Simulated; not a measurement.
# SeTm, r2SCAN: a self-consistent calculation at fixed positions

Program: an electronic-structure code (development build), plane waves with its own PAW datasets. The cell is a known structure type with other elements put in, at an estimated volume. It was generated, and needn't be a real material.

## Input

Lengths are in Å, energies in eV and positions fractional. Keys for the starting density, mixing and convergence are left out.

```yaml
crystal:
  lattice:
    - [0.0, 2.895832, 2.895832]
    - [2.895832, 0.0, 2.895832]
    - [2.895832, 2.895832, 0.0]
  atoms:
    - { symbol: Se, position: [0.5, 0.5, 0.5] }
    - { symbol: Tm, position: [0.0, 0.0, 0.0] }
kpoints:
  mp_grid: { grid: [5, 5, 5], shift: [0.0, 0.0, 0.0] }
magnetization:
  spin_polarized: false
scf:
  occupations: { method: fermi_dirac }
  lower_state_search: standard
hamiltonian:
  pseudopotentials: { kind: paw }
  xc: r2scan
basis:
  ecutwfc: 500
```

## Result

- Free energy: -18404.6764 eV per cell, -9202.3382 eV per atom (its zero depends on the PAW datasets)
- Energy extrapolated to zero smearing: -18404.5282 eV per cell
- Valence electrons: 39
- k-points at the start of the run: 63 (the crystal's symmetry wasn't imposed)
- Spin: not polarised

Electrons near each atom are the smooth valence density's integral over a sphere (radii in Å: Se 1.40, Tm 1.40). The spheres may overlap, only waves up to 11 Å⁻¹ are summed, and the values aren't ionic charges.

| Atom | Electrons |
|---|---|
| Se 1 | 15.16 |
| Tm 2 | 20.82 |

Long-wave Fourier components of the smooth valence density, as its integral over the cell times exp(-iG·r), in electrons:

| h k l | d, Å | Re | Im |
|---|---|---|---|
| 0 0 1 | 3.344 | 5.05 | 0.00 |
| 0 1 0 | 3.344 | 5.05 | 0.00 |
| 1 0 0 | 3.344 | 5.05 | 0.00 |
| 1 1 1 | 3.344 | 5.05 | 0.00 |
| 0 1 1 | 2.896 | 26.2 | 0.00 |
| 1 0 1 | 2.896 | 26.2 | 0.00 |
| 1 1 0 | 2.896 | 26.2 | 0.00 |
| 0 1 -1 | 2.048 | 19.9 | 0.00 |
| 1 0 -1 | 2.048 | 19.9 | 0.00 |
| 1 1 2 | 2.048 | 19.9 | 0.00 |
| 1 2 1 | 2.048 | 19.9 | 0.00 |
| 1 -1 0 | 2.048 | 19.9 | 0.00 |
| 2 1 1 | 2.048 | 19.9 | 0.00 |
| 0 1 2 | 1.746 | 3.45 | 0.00 |

This state isn't known to be the ground state.
